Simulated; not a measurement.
# W12Zr, r2SCAN: a self-consistent calculation at fixed positions

Program: an electronic-structure code (development build), plane waves with its own PAW datasets. The system is an isolated atom, molecule or cluster in a periodic box.

## Input

Lengths are in Å, energies in eV and positions fractional. Keys for the starting density, mixing and convergence are left out.

```yaml
crystal:
  lattice:
    - [13.384221, 0.0, 0.0]
    - [0.0, 13.384221, 0.0]
    - [0.0, 0.0, 13.384221]
  atoms:
    - { symbol: W, position: [0.567745871, 0.567745871, 0.296762386] }
    - { symbol: W, position: [0.432254129, 0.432254129, 0.296762386] }
    - { symbol: W, position: [0.567745871, 0.296762386, 0.567745871] }
    - { symbol: W, position: [0.432254129, 0.296762386, 0.432254129] }
    - { symbol: W, position: [0.703237614, 0.432254129, 0.567745871] }
    - { symbol: W, position: [0.703237614, 0.567745871, 0.432254129] }
    - { symbol: W, position: [0.296762386, 0.567745871, 0.567745871] }
    - { symbol: W, position: [0.296762386, 0.432254129, 0.432254129] }
    - { symbol: W, position: [0.567745871, 0.703237614, 0.432254129] }
    - { symbol: W, position: [0.432254129, 0.703237614, 0.567745871] }
    - { symbol: W, position: [0.567745871, 0.432254129, 0.703237614] }
    - { symbol: W, position: [0.432254129, 0.567745871, 0.703237614] }
    - { symbol: Zr, position: [0.5, 0.5, 0.5] }
kpoints:
  mp_grid: { grid: [1, 1, 1], shift: [0.0, 0.0, 0.0] }
magnetization:
  spin_polarized: false
scf:
  occupations: { method: fermi_dirac }
  lower_state_search: "off"
hamiltonian:
  pseudopotentials: { kind: paw }
  xc: r2scan
basis:
  ecutwfc: 500
```

## Result

- Free energy: -128913.9272 eV per cell, -9916.4559 eV per atom (its zero depends on the PAW datasets)
- Energy extrapolated to zero smearing: -128913.6121 eV per cell
- Valence electrons: 180
- k-points at the start of the run: 1
- Spin: not polarised

Electrons near each atom are the smooth valence density's integral over a sphere (radii in Å: W 1.40, Zr 1.40). The spheres may overlap, only waves up to 11 Å⁻¹ are summed, and the values aren't ionic charges.

| Atom | Electrons |
|---|---|
| W 1 | 12.43 |
| W 2 | 12.43 |
| W 3 | 12.43 |
| W 4 | 12.43 |
| W 5 | 12.43 |
| W 6 | 12.43 |
| W 7 | 12.43 |
| W 8 | 12.43 |
| W 9 | 12.43 |
| W 10 | 12.43 |
| W 11 | 12.43 |
| W 12 | 12.43 |
| Zr 13 | 10.01 |

Long-wave Fourier components of the smooth valence density, as its integral over the cell times exp(-iG·r), in electrons:

| h k l | d, Å | Re | Im |
|---|---|---|---|
| 0 0 1 | 13.384 | -126 | 0.00 |
| 0 1 0 | 13.384 | -126 | 0.00 |
| 1 0 0 | 13.384 | -126 | 0.00 |
| 0 1 1 | 9.464 | 81.9 | 0.00 |
| 0 1 -1 | 9.464 | 81.9 | 0.00 |
| 1 0 1 | 9.464 | 81.9 | 0.00 |
| 1 0 -1 | 9.464 | 81.9 | 0.00 |
| 1 1 0 | 9.464 | 81.9 | 0.00 |
| 1 -1 0 | 9.464 | 81.9 | 0.00 |
| 1 1 1 | 7.727 | -47.4 | 24.2 |
| 1 1 -1 | 7.727 | -47.4 | -24.2 |
| 1 -1 1 | 7.727 | -47.4 | -24.2 |
| 1 -1 -1 | 7.727 | -47.4 | 24.2 |
| 0 0 2 | 6.692 | 33.6 | 0.00 |

This state isn't known to be the ground state.
